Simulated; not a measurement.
# Rb2Cs2Br6, r2SCAN: a self-consistent calculation at fixed positions

Program: an electronic-structure code (development build), plane waves with its own PAW datasets. The cell is a known structure type with other elements put in, at an estimated volume. It was generated, and needn't be a real material.

## Input

Lengths are in Å, energies in eV and positions fractional. Keys for the starting density, mixing and convergence are left out.

```yaml
crystal:
  lattice:
    - [3.988492, 6.908268, 0.0]
    - [-3.988492, 6.908268, 0.0]
    - [0.0, 0.0, 6.65978]
  atoms:
    - { symbol: Rb, position: [0.0, 0.0, 0.0] }
    - { symbol: Rb, position: [0.0, 0.0, 0.5] }
    - { symbol: Cs, position: [0.3333, 0.3334, 0.75] }
    - { symbol: Cs, position: [0.6666, 0.6667, 0.25] }
    - { symbol: Br, position: [0.16, 0.16, 0.25] }
    - { symbol: Br, position: [0.84, 0.32, 0.75] }
    - { symbol: Br, position: [0.68, 0.16, 0.25] }
    - { symbol: Br, position: [0.84, 0.84, 0.75] }
    - { symbol: Br, position: [0.16, 0.68, 0.25] }
    - { symbol: Br, position: [0.32, 0.84, 0.75] }
kpoints:
  mp_grid: { grid: [3, 3, 3], shift: [0.0, 0.0, 0.5] }
magnetization:
  spin_polarized: false
scf:
  occupations: { method: fermi_dirac }
  lower_state_search: "off"
hamiltonian:
  pseudopotentials: { kind: paw }
  xc: r2scan
basis:
  ecutwfc: 500
```

## Result

- Free energy: -34693.8851 eV per cell, -3469.3885 eV per atom (its zero depends on the PAW datasets)
- Energy extrapolated to zero smearing: -34693.6849 eV per cell
- Valence electrons: 78
- k-points at the start of the run: 8
- Spin: not polarised

Electrons near each atom are the smooth valence density's integral over a sphere (radii in Å: Rb 1.40, Cs 1.40, Br 1.40). The spheres may overlap, only waves up to 11 Å⁻¹ are summed, and the values aren't ionic charges.

| Atom | Electrons |
|---|---|
| Rb 1 | 7.77 |
| Rb 2 | 7.77 |
| Cs 3 | 6.66 |
| Cs 4 | 6.66 |
| Br 5 | 6.09 |
| Br 6 | 6.09 |
| Br 7 | 6.09 |
| Br 8 | 6.09 |
| Br 9 | 6.09 |
| Br 10 | 6.09 |

Long-wave Fourier components of the smooth valence density, as its integral over the cell times exp(-iG·r), in electrons:

| h k l | d, Å | Re | Im |
|---|---|---|---|
| 1 0 0 | 6.908 | 15.8 | 0.00 |
| 0 1 0 | 6.908 | 15.8 | 0.00 |
| 1 1 0 | 6.908 | 15.8 | 0.00 |
| 1 0 1 | 4.795 | 1.69 | 0.00 |
| 1 0 -1 | 4.795 | -1.69 | 0.00 |
| 0 1 1 | 4.795 | 1.69 | 0.00 |
| 0 1 -1 | 4.795 | -1.69 | 0.00 |
| 1 1 1 | 4.795 | -1.69 | 0.00 |
| 1 1 -1 | 4.795 | 1.69 | 0.00 |
| 1 -1 0 | 3.989 | 11.9 | 0.01 |
| 2 1 0 | 3.989 | 11.9 | 0.00 |
| 1 2 0 | 3.989 | 11.9 | 0.00 |
| 2 0 0 | 3.454 | -4.80 | 0.00 |
| 0 2 0 | 3.454 | -4.80 | 0.00 |

This state isn't known to be the ground state.
